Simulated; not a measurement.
# TmF3Rb, r2SCAN: a self-consistent calculation at fixed positions

Program: an electronic-structure code (development build), plane waves with its own PAW datasets. The cell is a known structure type with other elements put in, at an estimated volume. It was generated, and needn't be a real material.

## Input

Lengths are in Å, energies in eV and positions fractional. Keys for the starting density, mixing and convergence are left out.

```yaml
crystal:
  lattice:
    - [4.60507467, 0.0, 0.0]
    - [0.0, 4.60507467, 0.0]
    - [0.0, 0.0, 4.60507467]
  symmetry: { detect: false, time_reversal: true }
  atoms:
    - { symbol: Tm, position: [0.0, 0.0, 0.0], spin: 1.0 }
    - { symbol: F, position: [0.5, 0.0, 0.0] }
    - { symbol: F, position: [0.0, 0.5, 0.0] }
    - { symbol: F, position: [0.0, 0.0, 0.5] }
    - { symbol: Rb, position: [0.5, 0.5, 0.5] }
kpoints:
  mp_grid: { grid: [4, 4, 4], shift: [0.5, 0.5, 0.5] }
magnetization:
  spin_polarized: true
scf:
  occupations: { method: fermi_dirac, width: 0.0117 }
hamiltonian:
  pseudopotentials: { kind: paw }
  xc: r2scan
basis:
  ecutwfc: 500
```

## Result

- Free energy: -18639.1162 eV per cell, -3727.8232 eV per atom (its zero depends on the PAW datasets)
- Energy extrapolated to zero smearing: -18639.1141 eV per cell
- Valence electrons: 53
- k-points at the start of the run: 32
- Spin: collinear
- Total spin moment of the cell: about 1.2 μB

Electrons near each atom are the smooth valence density's integral over a sphere (radii in Å: Tm 1.40, F 0.96, Rb 1.40). The spheres may overlap, only waves up to 11 Å⁻¹ are summed, and the values aren't ionic charges. The spin moments are the program's own, from other spheres that don't overlap.

| Atom | Electrons | Spin moment, μB |
|---|---|---|
| Tm 1 | 20.86 | 1.25 |
| F 2 | 6.73 | 0.00 |
| F 3 | 6.73 | 0.00 |
| F 4 | 6.73 | 0.00 |
| Rb 5 | 7.45 | 0.00 |

Long-wave Fourier components of the smooth valence density, as its integral over the cell times exp(-iG·r), in electrons:

| h k l | d, Å | Re | Im |
|---|---|---|---|
| 0 0 1 | 4.605 | 19.3 | 0.00 |
| 0 1 0 | 4.605 | 19.3 | 0.00 |
| 1 0 0 | 4.605 | 19.3 | 0.00 |
| 0 1 1 | 3.256 | 15.4 | 0.00 |
| 0 1 -1 | 3.256 | 15.4 | 0.00 |
| 1 0 1 | 3.256 | 15.4 | 0.00 |
| 1 0 -1 | 3.256 | 15.4 | 0.00 |
| 1 1 0 | 3.256 | 15.4 | 0.00 |
| 1 -1 0 | 3.256 | 15.4 | 0.00 |
| 1 1 1 | 2.659 | -4.18 | 0.00 |
| 1 1 -1 | 2.659 | -4.20 | 0.00 |
| 1 -1 1 | 2.659 | -4.20 | 0.00 |
| 1 -1 -1 | 2.659 | -4.18 | 0.00 |
| 0 0 2 | 2.303 | 29.9 | 0.00 |

This state isn't known to be the ground state. An open f shell has many self-consistent states, and a run often ends in a higher one.
